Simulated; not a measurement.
# Ho2Au2Sr2, r2SCAN +U: a self-consistent calculation at fixed positions

Program: an electronic-structure code (development build), plane waves with its own PAW datasets. The cell is a known structure type with other elements put in, then strained and with its atoms displaced. It was generated, and needn't be a real material.

## Input

Lengths are in Å, energies in eV and positions fractional. Keys for the starting density, mixing and convergence are left out.

```yaml
crystal:
  lattice:
    - [4.485783, 0.079613, -0.108424]
    - [-2.173945, 4.055725, 0.05796]
    - [-0.178184, 0.007112, 7.79306]
  atoms:
    - { symbol: Ho, position: [0.976674, 0.020464, 0.95236], spin: 4.0 }
    - { symbol: Ho, position: [0.988574, 0.968498, 0.456053], spin: 4.0 }
    - { symbol: Au, position: [0.307997, 0.644266, 0.25037] }
    - { symbol: Au, position: [0.68371, 0.382335, 0.748528] }
    - { symbol: Sr, position: [0.365902, 0.711051, 0.673476] }
    - { symbol: Sr, position: [0.676177, 0.337586, 0.174978] }
kpoints:
  mp_grid: { grid: [5, 5, 3], shift: [0.0, 0.5, 0.0] }
magnetization:
  spin_polarized: true
  magnetic_field: -2.84
scf:
  occupations: { method: gaussian, width: 0.187 }
hamiltonian:
  pseudopotentials: { kind: paw }
  xc: r2scan
  hubbard:
    projectors: all-electron-ortho-atomic
    sites: [{ species: Ho, l: f, u_eff: 3.62 }]
basis:
  ecutwfc: 500
```

## Result

- Free energy: -56099.9683 eV per cell, -9349.9947 eV per atom (its zero depends on the PAW datasets)
- Energy extrapolated to zero smearing: -56099.9270 eV per cell
- Valence electrons: 100
- k-points at the start of the run: 38
- Spin: collinear
- Total spin moment of the cell: about -8.7 μB

Electrons near each atom are the smooth valence density's integral over a sphere (radii in Å: Ho 1.40, Au 1.40, Sr 1.40). The spheres may overlap, only waves up to 11 Å⁻¹ are summed, and the values aren't ionic charges. The spin moments are the program's own, from other spheres that don't overlap.

| Atom | Electrons | Spin moment, μB |
|---|---|---|
| Ho 1 | 18.77 | -4.12 |
| Ho 2 | 18.78 | -4.12 |
| Au 3 | 18.09 | -0.01 |
| Au 4 | 18.10 | -0.01 |
| Sr 5 | 8.46 | -0.02 |
| Sr 6 | 8.43 | -0.02 |

Long-wave Fourier components of the smooth valence density, as its integral over the cell times exp(-iG·r), in electrons:

| h k l | d, Å | Re | Im |
|---|---|---|---|
| 0 0 1 | 7.787 | -0.41 | 0.40 |
| 0 1 0 | 4.094 | 6.90 | 3.48 |
| 1 0 0 | 3.989 | 13.5 | 4.01 |
| 0 0 2 | 3.893 | -9.28 | 6.85 |
| 1 -1 0 | 3.874 | 12.0 | 0.81 |
| 0 1 1 | 3.628 | 11.5 | -9.18 |
| 0 1 -1 | 3.619 | -12.5 | -9.43 |
| 1 0 -1 | 3.610 | 17.6 | 6.59 |
| 1 -1 -1 | 3.528 | -14.6 | -1.16 |
| 1 0 1 | 3.493 | -16.5 | 3.66 |
| 1 -1 1 | 3.412 | 13.6 | 4.18 |
| 1 0 -2 | 2.844 | 33.3 | -15.6 |
| 0 1 2 | 2.825 | 37.7 | 15.7 |
| 0 1 -2 | 2.817 | 37.9 | -17.0 |

This state isn't known to be the ground state. An open f shell has many self-consistent states, and a run often ends in a higher one.
